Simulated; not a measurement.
# O8P4Ni2, r2SCAN: a self-consistent calculation at fixed positions

Program: an electronic-structure code (development build), plane waves with its own PAW datasets. The cell is a known structure type with other elements put in, at an estimated volume. It was generated, and needn't be a real material.

## Input

Lengths are in Å, energies in eV and positions fractional. Keys for the starting density, mixing and convergence are left out.

```yaml
crystal:
  lattice:
    - [5.217013, 3.116272, 0.0]
    - [5.217013, -3.116272, 0.0]
    - [1.569206, 0.0, -4.744844]
  atoms:
    - { symbol: O, position: [0.49453, 0.79275, 0.0195] }
    - { symbol: O, position: [0.20725, 0.50547, 0.4805] }
    - { symbol: O, position: [0.50547, 0.20725, 0.9805] }
    - { symbol: O, position: [0.79275, 0.49453, 0.5195] }
    - { symbol: P, position: [0.92276, 0.70736, 0.3717] }
    - { symbol: P, position: [0.29264, 0.07724, 0.1283] }
    - { symbol: P, position: [0.07724, 0.29264, 0.6283] }
    - { symbol: P, position: [0.70736, 0.92276, 0.8717] }
    - { symbol: Ni, position: [0.34699, 0.65301, 0.75] }
    - { symbol: Ni, position: [0.65301, 0.34699, 0.25] }
    - { symbol: O, position: [0.95441, 0.77231, 0.0287] }
    - { symbol: O, position: [0.22769, 0.04559, 0.4713] }
    - { symbol: O, position: [0.04559, 0.22769, 0.9713] }
    - { symbol: O, position: [0.77231, 0.95441, 0.5287] }
kpoints:
  mp_grid: { grid: [4, 4, 4], shift: [0.5, 0.5, 0.0] }
magnetization:
  spin_polarized: false
scf:
  occupations: { method: fermi_dirac, width: 0.0207 }
  lower_state_search: "off"
hamiltonian:
  pseudopotentials: { kind: paw }
  xc: r2scan
basis:
  ecutwfc: 500
```

## Result

- Free energy: -19256.7521 eV per cell, -1375.4823 eV per atom (its zero depends on the PAW datasets)
- Energy extrapolated to zero smearing: -19256.7452 eV per cell
- Valence electrons: 104
- k-points at the start of the run: 22
- Spin: not polarised

Electrons near each atom are the smooth valence density's integral over a sphere (radii in Å: O 0.95, P 1.39, Ni 1.38). The spheres may overlap, only waves up to 11 Å⁻¹ are summed, and the values aren't ionic charges.

| Atom | Electrons |
|---|---|
| O 1 | 5.82 |
| O 2 | 5.82 |
| O 3 | 5.82 |
| O 4 | 5.82 |
| P 5 | 7.62 |
| P 6 | 7.62 |
| P 7 | 7.62 |
| P 8 | 7.62 |
| Ni 9 | 17.23 |
| Ni 10 | 17.23 |
| O 11 | 5.96 |
| O 12 | 5.96 |
| O 13 | 5.96 |
| O 14 | 5.96 |

Long-wave Fourier components of the smooth valence density, as its integral over the cell times exp(-iG·r), in electrons:

| h k l | d, Å | Re | Im |
|---|---|---|---|
| 0 1 0 | 5.275 | -10.5 | 0.00 |
| 1 0 0 | 5.275 | -10.5 | 0.00 |
| 1 1 0 | 4.953 | 15.6 | 0.00 |
| 0 1 1 | 3.864 | -12.2 | 0.00 |
| 1 0 1 | 3.864 | 12.2 | 0.00 |
| 0 1 -1 | 3.267 | 26.6 | 0.00 |
| 1 0 -1 | 3.267 | -26.6 | 0.00 |
| 1 -1 0 | 3.116 | -5.95 | 0.00 |
| 1 2 0 | 2.918 | -22.8 | 0.00 |
| 2 1 0 | 2.918 | -22.8 | 0.00 |
| 1 2 1 | 2.865 | -27.3 | 0.00 |
| 2 1 1 | 2.865 | 27.3 | 0.00 |
| 0 2 0 | 2.638 | -9.43 | 0.00 |
| 2 0 0 | 2.638 | -9.43 | 0.00 |

This state isn't known to be the ground state.
